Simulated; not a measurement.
# Li3Ba3Si2, r2SCAN: a self-consistent calculation at fixed positions

Program: an electronic-structure code (development build), plane waves with its own PAW datasets. The cell is a crystal's, with a point defect. It was generated, and needn't be a real material.

## Input

Lengths are in Å, energies in eV and positions fractional. Keys for the starting density, mixing and convergence are left out.

```yaml
crystal:
  lattice:
    - [5.090509, 0.019792, -0.018684]
    - [0.028185, 7.310363, 0.016572]
    - [-0.024636, 0.015345, 6.711157]
  atoms:
    - { symbol: Li, position: [0.015301, 0.283573, 0.597326] }
    - { symbol: Li, position: [0.98021, 0.735501, 0.604299] }
    - { symbol: Li, position: [0.473108, 0.245883, 0.408241] }
    - { symbol: Ba, position: [0.481804, 0.745242, 0.405175] }
    - { symbol: Si, position: [0.984032, 0.507307, 0.30446] }
    - { symbol: Si, position: [0.470345, 0.981883, 0.709615] }
    - { symbol: Ba, position: [0.982214, 0.013319, 0.100679] }
    - { symbol: Ba, position: [0.507002, 0.509803, 0.901988] }
kpoints:
  mp_grid: { grid: [4, 3, 3], shift: [0.5, 0.5, 0.5] }
magnetization:
  spin_polarized: false
scf:
  occupations: { method: fermi_dirac }
  lower_state_search: "off"
hamiltonian:
  pseudopotentials: { kind: paw }
  xc: r2scan
basis:
  ecutwfc: 500
```

## Result

- Free energy: -19786.9311 eV per cell, -2473.3664 eV per atom (its zero depends on the PAW datasets)
- Energy extrapolated to zero smearing: -19786.8596 eV per cell
- Valence electrons: 47
- k-points at the start of the run: 18
- Spin: not polarised

Electrons near each atom are the smooth valence density's integral over a sphere (radii in Å: Li 1.40, Ba 1.40, Si 1.40). The spheres may overlap, only waves up to 11 Å⁻¹ are summed, and the values aren't ionic charges.

| Atom | Electrons |
|---|---|
| Li 1 | 2.52 |
| Li 2 | 2.65 |
| Li 3 | 2.50 |
| Ba 4 | 7.56 |
| Si 5 | 3.06 |
| Si 6 | 3.07 |
| Ba 7 | 7.32 |
| Ba 8 | 7.33 |

Long-wave Fourier components of the smooth valence density, as its integral over the cell times exp(-iG·r), in electrons:

| h k l | d, Å | Re | Im |
|---|---|---|---|
| 0 1 0 | 7.310 | -1.02 | 5.82 |
| 0 0 1 | 6.711 | -2.30 | -2.72 |
| 1 0 0 | 5.090 | -4.15 | -0.35 |
| 0 1 1 | 4.955 | 2.30 | -5.97 |
| 0 1 -1 | 4.932 | -0.54 | -1.16 |
| 1 1 0 | 4.193 | 5.52 | -4.38 |
| 1 -1 0 | 4.162 | 5.79 | 3.83 |
| 1 0 -1 | 4.070 | 2.14 | 4.93 |
| 1 0 1 | 4.041 | 2.59 | -2.02 |
| 0 2 0 | 3.655 | 2.16 | -1.03 |
| 1 1 -1 | 3.561 | 9.55 | 2.76 |
| 1 -1 -1 | 3.551 | 6.51 | -1.09 |
| 1 1 1 | 3.550 | 7.98 | 1.10 |
| 1 -1 1 | 3.523 | 10.0 | -1.34 |

This state isn't known to be the ground state.
